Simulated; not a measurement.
# InAg2Ce, r2SCAN: a self-consistent calculation at fixed positions

Program: an electronic-structure code (development build), plane waves with its own PAW datasets. The cell is strained, with displaced atoms. It was generated, and needn't be a real material.

## Input

Lengths are in Å, energies in eV and positions fractional. Keys for the starting density, mixing and convergence are left out.

```yaml
crystal:
  lattice:
    - [-0.030741, 3.618833, 3.561972]
    - [3.584189, -0.026168, 3.557399]
    - [3.618125, 3.648195, -0.060104]
  atoms:
    - { symbol: In, position: [0.518764, 0.468543, 0.536841] }
    - { symbol: Ag, position: [0.272031, 0.243954, 0.241274] }
    - { symbol: Ag, position: [0.750015, 0.743526, 0.755637] }
    - { symbol: Ce, position: [0.978683, 0.984089, 0.99] }
kpoints:
  mp_grid: { grid: [4, 4, 4], shift: [0.0, 0.5, 0.5] }
magnetization:
  spin_polarized: true
scf:
  occupations: { method: fermi_dirac }
hamiltonian:
  pseudopotentials: { kind: paw }
  xc: r2scan
basis:
  ecutwfc: 500
```

## Result

- Free energy: -27410.6251 eV per cell, -6852.6563 eV per atom (its zero depends on the PAW datasets)
- Energy extrapolated to zero smearing: -27410.5939 eV per cell
- Valence electrons: 63
- k-points at the start of the run: 32
- Spin: collinear
- Total spin moment of the cell: about 1.1 μB

Electrons near each atom are the smooth valence density's integral over a sphere (radii in Å: In 1.40, Ag 1.40, Ce 1.40). The spheres may overlap, only waves up to 11 Å⁻¹ are summed, and the values aren't ionic charges. The spin moments are the program's own, from other spheres that don't overlap.

| Atom | Electrons | Spin moment, μB |
|---|---|---|
| In 1 | 11.43 | 0.00 |
| Ag 2 | 18.10 | 0.00 |
| Ag 3 | 18.10 | 0.00 |
| Ce 4 | 9.32 | 0.98 |

Long-wave Fourier components of the smooth valence density, as its integral over the cell times exp(-iG·r), in electrons:

| h k l | d, Å | Re | Im |
|---|---|---|---|
| 0 0 1 | 4.225 | -0.95 | 2.68 |
| 1 0 0 | 4.179 | -4.69 | 2.22 |
| 0 1 0 | 4.172 | -2.49 | -1.19 |
| 1 1 1 | 4.132 | -2.05 | 3.47 |
| 1 0 1 | 3.646 | -14.4 | -0.11 |
| 0 1 1 | 3.616 | -13.8 | -0.72 |
| 1 1 0 | 3.589 | -13.8 | 2.93 |
| 0 1 -1 | 2.578 | 31.5 | 3.47 |
| 1 0 -1 | 2.571 | 31.8 | -0.79 |
| 1 1 2 | 2.568 | 31.3 | -1.47 |
| 1 -1 0 | 2.567 | 31.5 | -4.29 |
| 2 1 1 | 2.538 | 30.8 | -2.32 |
| 1 2 1 | 2.525 | 31.2 | 1.94 |
| 1 0 2 | 2.207 | -2.71 | 3.59 |

This state isn't known to be the ground state. An open f shell has many self-consistent states, and a run often ends in a higher one.
